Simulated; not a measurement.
# B4Ir6Tb2, PBE: a self-consistent calculation at fixed positions

Program: an electronic-structure code (development build), plane waves with its own PAW datasets. The cell is a known structure type with other elements put in, at an estimated volume. It was generated, and needn't be a real material.

## Input

Lengths are in Å, energies in eV and positions fractional. Keys for the starting density, mixing and convergence are left out.

```yaml
crystal:
  lattice:
    - [8.30622333, -4.80089154, 0.0]
    - [2.76874111, 4.80089154, 0.0]
    - [0.066483, 0.0, -3.17396317]
  atoms:
    - { symbol: B, position: [0.3335, 0.9995, 0.0] }
    - { symbol: B, position: [0.8335, 0.4995, 0.0] }
    - { symbol: B, position: [0.1665, 0.5005, 0.0] }
    - { symbol: B, position: [0.6665, 0.0005, 0.0] }
    - { symbol: Ir, position: [0.0, 0.5, 0.5], spin: 1.0 }
    - { symbol: Ir, position: [0.5, 0.0, 0.5], spin: -1.0 }
    - { symbol: Ir, position: [0.25, 0.75, 0.5], spin: 1.0 }
    - { symbol: Ir, position: [0.75, 0.25, 0.5], spin: -1.0 }
    - { symbol: Ir, position: [0.25, 0.25, 0.5], spin: 1.0 }
    - { symbol: Ir, position: [0.75, 0.75, 0.5], spin: -1.0 }
    - { symbol: Tb, position: [0.0, 0.0, 0.0], spin: 6.0 }
    - { symbol: Tb, position: [0.5, 0.5, 0.0], spin: -6.0 }
kpoints:
  mp_grid: { grid: [2, 3, 6], shift: [0.0, 0.5, 0.0] }
magnetization:
  spin_polarized: true
scf:
  occupations: { method: fermi_dirac, width: 0.0659 }
hamiltonian:
  pseudopotentials: { kind: paw }
  xc: pbe
basis:
  ecutwfc: 420
```

## Result

- Free energy: -92130.7292 eV per cell, -7677.5608 eV per atom (its zero depends on the PAW datasets)
- Energy extrapolated to zero smearing: -92130.6347 eV per cell
- Valence electrons: 152
- k-points at the start of the run: 20
- Spin: collinear
- Total spin moment of the cell: about 0.0 μB

Electrons near each atom are the smooth valence density's integral over a sphere (radii in Å: B 1.15, Ir 1.40, Tb 1.40). The spheres may overlap, only waves up to 11 Å⁻¹ are summed, and the values aren't ionic charges. The spin moments are the program's own, from other spheres that don't overlap.

| Atom | Electrons | Spin moment, μB |
|---|---|---|
| B 1 | 3.03 | 0.00 |
| B 2 | 3.03 | 0.00 |
| B 3 | 3.03 | 0.00 |
| B 4 | 3.03 | 0.00 |
| Ir 5 | 16.21 | 0.01 |
| Ir 6 | 16.21 | -0.01 |
| Ir 7 | 16.21 | 0.00 |
| Ir 8 | 16.21 | 0.00 |
| Ir 9 | 16.20 | 0.00 |
| Ir 10 | 16.20 | 0.00 |
| Tb 11 | 16.75 | 5.87 |
| Tb 12 | 16.76 | -5.88 |

Long-wave Fourier components of the smooth valence density, as its integral over the cell times exp(-iG·r), in electrons:

| h k l | d, Å | Re | Im |
|---|---|---|---|
| 1 -1 0 | 4.801 | -1.37 | 0.00 |
| 1 1 0 | 4.796 | -1.32 | 0.00 |
| 2 0 0 | 4.796 | -1.31 | 0.00 |
| 0 0 1 | 3.174 | -32.9 | 0.00 |
| 0 2 0 | 2.771 | 7.52 | 0.00 |
| 3 -1 0 | 2.771 | 7.52 | 0.00 |
| 3 1 0 | 2.768 | 7.50 | 0.00 |
| 1 1 1 | 2.669 | 36.1 | 0.00 |
| 2 0 1 | 2.669 | 36.1 | 0.00 |
| 1 -1 1 | 2.648 | 35.8 | 0.00 |
| 1 -1 -1 | 2.648 | 35.8 | 0.00 |
| 1 1 -1 | 2.625 | 35.5 | 0.00 |
| 2 0 -1 | 2.625 | 35.5 | 0.00 |
| 2 -2 0 | 2.400 | 62.7 | 0.00 |

This state isn't known to be the ground state. An open f shell has many self-consistent states, and a run often ends in a higher one.
